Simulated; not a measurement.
# CaAu2Sb2, PBE: a self-consistent calculation at fixed positions

Program: an electronic-structure code (development build), plane waves with its own PAW datasets. The cell is a known structure type with other elements put in, then strained and with its atoms displaced. It was generated, and needn't be a real material.

## Input

Lengths are in Å, energies in eV and positions fractional. Keys for the starting density, mixing and convergence are left out.

```yaml
crystal:
  lattice:
    - [-0.007336, 4.536367, -0.006385]
    - [4.529698, -0.007336, 0.033387]
    - [2.222462, 2.271921, -5.311014]
  atoms:
    - { symbol: Ca, position: [0.99163, 0.023788, 0.983471] }
    - { symbol: Au, position: [0.743819, 0.235809, 0.501619] }
    - { symbol: Au, position: [0.303552, 0.733537, 0.508677] }
    - { symbol: Sb, position: [0.354256, 0.353824, 0.28749] }
    - { symbol: Sb, position: [0.61058, 0.65814, 0.737461] }
kpoints:
  mp_grid: { grid: [4, 4, 4], shift: [0.0, 0.0, 0.5] }
magnetization:
  spin_polarized: false
scf:
  occupations: { method: gaussian, width: 0.0232 }
  lower_state_search: "off"
hamiltonian:
  pseudopotentials: { kind: paw }
  xc: pbe
basis:
  ecutwfc: 420
```

## Result

- Free energy: -41083.4165 eV per cell, -8216.6833 eV per atom (its zero depends on the PAW datasets)
- Energy extrapolated to zero smearing: -41083.4165 eV per cell
- Valence electrons: 78
- k-points at the start of the run: 32
- Spin: not polarised

Electrons near each atom are the smooth valence density's integral over a sphere (radii in Å: Ca 1.40, Au 1.40, Sb 1.40). The spheres may overlap, only waves up to 11 Å⁻¹ are summed, and the values aren't ionic charges.

| Atom | Electrons |
|---|---|
| Ca 1 | 8.38 |
| Au 2 | 18.27 |
| Au 3 | 18.35 |
| Sb 4 | 13.50 |
| Sb 5 | 13.63 |

Long-wave Fourier components of the smooth valence density, as its integral over the cell times exp(-iG·r), in electrons:

| h k l | d, Å | Re | Im |
|---|---|---|---|
| 0 0 1 | 5.324 | -28.2 | 2.19 |
| 0 1 0 | 4.190 | -6.11 | -0.60 |
| 1 0 1 | 4.178 | -0.51 | -0.43 |
| 1 0 0 | 4.169 | -13.7 | -0.51 |
| 0 1 1 | 4.146 | -9.26 | 1.49 |
| 1 -1 0 | 3.210 | 0.42 | 9.88 |
| 1 1 1 | 3.200 | 0.34 | 2.01 |
| 0 1 -1 | 2.814 | 20.8 | -0.62 |
| 1 0 2 | 2.799 | 14.8 | 1.75 |
| 1 0 -1 | 2.792 | 22.2 | 1.84 |
| 0 1 2 | 2.774 | 19.0 | -2.21 |
| 1 -1 1 | 2.764 | 20.3 | -4.62 |
| 1 1 0 | 2.753 | 23.2 | -1.84 |
| 1 -1 -1 | 2.734 | 25.6 | -4.01 |

This state isn't known to be the ground state.
